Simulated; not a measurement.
# YN, PBE: a self-consistent calculation at fixed positions

Program: an electronic-structure code (development build), plane waves with its own PAW datasets. The cell is a known structure type with other elements put in, then strained and with its atoms displaced. It was generated, and needn't be a real material.

## Input

Lengths are in Å, energies in eV and positions fractional. Keys for the starting density, mixing and convergence are left out.

```yaml
crystal:
  lattice:
    - [-0.001463, 2.404299, 2.405158]
    - [2.387377, 0.013722, 2.389973]
    - [2.416064, 2.417801, -0.014965]
  atoms:
    - { symbol: "Y", position: [0.551053, 0.469173, 0.499014] }
    - { symbol: "N", position: [0.005723, 0.012055, 0.991365] }
kpoints:
  mp_grid: { grid: [6, 6, 6], shift: [0.0, 0.5, 0.0] }
magnetization:
  spin_polarized: false
scf:
  occupations: { method: fermi_dirac }
  lower_state_search: "off"
hamiltonian:
  pseudopotentials: { kind: paw }
  xc: pbe
basis:
  ecutwfc: 420
```

## Result

- Free energy: -4235.9893 eV per cell, -2117.9947 eV per atom (its zero depends on the PAW datasets)
- Energy extrapolated to zero smearing: -4235.9892 eV per cell
- Valence electrons: 16
- k-points at the start of the run: 108
- Spin: not polarised

Electrons near each atom are the smooth valence density's integral over a sphere (radii in Å: Y 1.40, N 1.02). The spheres may overlap, only waves up to 11 Å⁻¹ are summed, and the values aren't ionic charges.

| Atom | Electrons |
|---|---|
| Y 1 | 9.17 |
| N 2 | 4.89 |

Long-wave Fourier components of the smooth valence density, as its integral over the cell times exp(-iG·r), in electrons:

| h k l | d, Å | Re | Im |
|---|---|---|---|
| 0 0 1 | 2.798 | -1.57 | 0.15 |
| 1 0 0 | 2.777 | -1.30 | 1.42 |
| 1 1 1 | 2.775 | -1.52 | 0.40 |
| 0 1 0 | 2.754 | -1.45 | -1.18 |
| 1 1 0 | 2.405 | 6.75 | -0.82 |
| 1 0 1 | 2.404 | 6.58 | -1.14 |
| 0 1 1 | 2.402 | 6.70 | 0.71 |
| 1 0 -1 | 1.710 | 3.26 | -0.75 |
| 1 1 2 | 1.709 | 3.34 | -0.22 |
| 2 1 1 | 1.700 | 3.12 | -0.94 |
| 0 1 -1 | 1.700 | 3.26 | 0.17 |
| 1 -1 0 | 1.690 | 3.01 | -0.85 |
| 1 2 1 | 1.689 | 3.23 | -0.05 |
| 0 1 2 | 1.458 | -0.21 | -0.22 |

This state isn't known to be the ground state.
